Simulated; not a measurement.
# F6MnRb2La, PBE: a self-consistent calculation at fixed positions

Program: an electronic-structure code (development build), plane waves with its own PAW datasets. The cell is a known structure type with other elements put in, at an estimated volume. It was generated, and needn't be a real material.

## Input

Lengths are in Å, energies in eV and positions fractional. Keys for the starting density, mixing and convergence are left out.

```yaml
crystal:
  lattice:
    - [0.0, 6.11691663, 0.0]
    - [6.11691663, 0.0, 0.0]
    - [3.05845781, 3.05845781, -4.47781051]
  atoms:
    - { symbol: F, position: [0.231, 0.231, 0.538] }
    - { symbol: F, position: [0.769, 0.769, 0.462] }
    - { symbol: Mn, position: [0.0, 0.0, 0.0] }
    - { symbol: Rb, position: [0.75, 0.25, 0.5] }
    - { symbol: Rb, position: [0.25, 0.75, 0.5] }
    - { symbol: F, position: [0.221, 0.221, 0.0] }
    - { symbol: F, position: [0.221, 0.779, 0.0] }
    - { symbol: F, position: [0.779, 0.779, 0.0] }
    - { symbol: F, position: [0.779, 0.221, 0.0] }
    - { symbol: La, position: [0.5, 0.5, 0.0] }
kpoints:
  mp_grid: { grid: [4, 4, 4], shift: [0.0, 0.0, 0.5] }
magnetization:
  spin_polarized: false
scf:
  occupations: { method: fermi_dirac }
hamiltonian:
  pseudopotentials: { kind: paw }
  xc: pbe
basis:
  ecutwfc: 420
```

## Result

- Free energy: -21542.5235 eV per cell, -2154.2523 eV per atom (its zero depends on the PAW datasets)
- Energy extrapolated to zero smearing: -21542.4593 eV per cell
- Valence electrons: 86
- k-points at the start of the run: 11
- Spin: not polarised

Electrons near each atom are the smooth valence density's integral over a sphere (radii in Å: F 0.96, Mn 1.40, Rb 1.40, La 1.40). The spheres may overlap, only waves up to 11 Å⁻¹ are summed, and the values aren't ionic charges.

| Atom | Electrons |
|---|---|
| F 1 | 6.71 |
| F 2 | 6.71 |
| Mn 3 | 15.38 |
| Rb 4 | 7.47 |
| Rb 5 | 7.47 |
| F 6 | 6.74 |
| F 7 | 6.74 |
| F 8 | 6.74 |
| F 9 | 6.74 |
| La 10 | 8.30 |

Long-wave Fourier components of the smooth valence density, as its integral over the cell times exp(-iG·r), in electrons:

| h k l | d, Å | Re | Im |
|---|---|---|---|
| 0 1 0 | 5.051 | 11.9 | 0.00 |
| 1 0 0 | 5.051 | 11.9 | 0.00 |
| 0 1 1 | 5.051 | 11.9 | 0.00 |
| 1 0 1 | 5.051 | 11.9 | 0.00 |
| 0 0 1 | 4.478 | 20.1 | 0.00 |
| 1 -1 0 | 4.325 | 20.4 | 0.00 |
| 1 1 1 | 4.325 | 20.4 | 0.00 |
| 1 1 0 | 3.111 | 13.5 | 0.00 |
| 1 -1 1 | 3.111 | 13.5 | 0.00 |
| 1 -1 -1 | 3.111 | 13.5 | 0.00 |
| 1 1 2 | 3.111 | 13.5 | 0.00 |
| 0 2 1 | 3.058 | 13.7 | 0.00 |
| 2 0 1 | 3.058 | 13.7 | 0.00 |
| 0 1 2 | 2.683 | 6.48 | 0.00 |

This state isn't known to be the ground state.
